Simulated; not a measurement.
# K2OsBr6, r2SCAN: a self-consistent calculation at fixed positions

Program: an electronic-structure code (development build), plane waves with its own PAW datasets. The cell is strained, with displaced atoms. It was generated, and needn't be a real material.

## Input

Lengths are in Å, energies in eV and positions fractional. Keys for the starting density, mixing and convergence are left out.

```yaml
crystal:
  lattice:
    - [0.050105, 5.060653, 5.084788]
    - [5.18394, -0.014512, 5.149404]
    - [5.196727, 5.138057, -0.027299]
  atoms:
    - { symbol: K, position: [0.247641, 0.262007, 0.243905] }
    - { symbol: K, position: [0.75261, 0.766034, 0.74169] }
    - { symbol: Os, position: [0.001624, 0.999692, 0.986423] }
    - { symbol: Br, position: [0.751216, 0.251671, 0.242099] }
    - { symbol: Br, position: [0.242011, 0.756318, 0.235317] }
    - { symbol: Br, position: [0.22384, 0.764893, 0.766772] }
    - { symbol: Br, position: [0.755746, 0.250998, 0.753371] }
    - { symbol: Br, position: [0.248684, 0.239032, 0.752901] }
    - { symbol: Br, position: [0.754098, 0.764517, 0.244663] }
kpoints:
  mp_grid: { grid: [3, 3, 3], shift: [0.5, 0.5, 0.0] }
magnetization:
  spin_polarized: false
scf:
  occupations: { method: fermi_dirac }
  lower_state_search: "off"
hamiltonian:
  pseudopotentials: { kind: paw }
  xc: r2scan
basis:
  ecutwfc: 500
```

## Result

- Free energy: -31248.7710 eV per cell, -3472.0857 eV per atom (its zero depends on the PAW datasets)
- Energy extrapolated to zero smearing: -31248.6333 eV per cell
- Valence electrons: 76
- k-points at the start of the run: 14
- Spin: not polarised

Electrons near each atom are the smooth valence density's integral over a sphere (radii in Å: K 1.40, Os 1.40, Br 1.40). The spheres may overlap, only waves up to 11 Å⁻¹ are summed, and the values aren't ionic charges.

| Atom | Electrons |
|---|---|
| K 1 | 7.79 |
| K 2 | 7.79 |
| Os 3 | 14.80 |
| Br 4 | 6.09 |
| Br 5 | 6.13 |
| Br 6 | 6.22 |
| Br 7 | 6.15 |
| Br 8 | 6.13 |
| Br 9 | 6.14 |

Long-wave Fourier components of the smooth valence density, as the integral over the cell of the density times exp(-iG·r), in electrons:

| h k l | d, Å | Re | Im |
|---|---|---|---|
| 0 0 1 | 5.974 | 15.2 | 1.07 |
| 0 1 0 | 5.954 | 15.3 | -0.08 |
| 1 1 1 | 5.931 | 15.3 | 0.98 |
| 1 0 0 | 5.854 | 15.3 | -0.01 |
| 0 1 1 | 5.165 | 9.31 | 2.66 |
| 1 1 0 | 5.130 | 9.29 | 1.45 |
| 1 0 1 | 5.106 | 9.21 | 0.42 |
| 1 1 2 | 3.654 | 14.5 | 1.53 |
| 1 2 1 | 3.653 | 14.4 | -0.12 |
| 0 1 -1 | 3.652 | 14.4 | -2.04 |
| 1 0 -1 | 3.626 | 14.5 | -2.46 |
| 1 -1 0 | 3.609 | 14.5 | -0.32 |
| 2 1 1 | 3.587 | 14.4 | 0.72 |
| 1 2 2 | 3.121 | 10.1 | 1.63 |

This state isn't known to be the ground state.
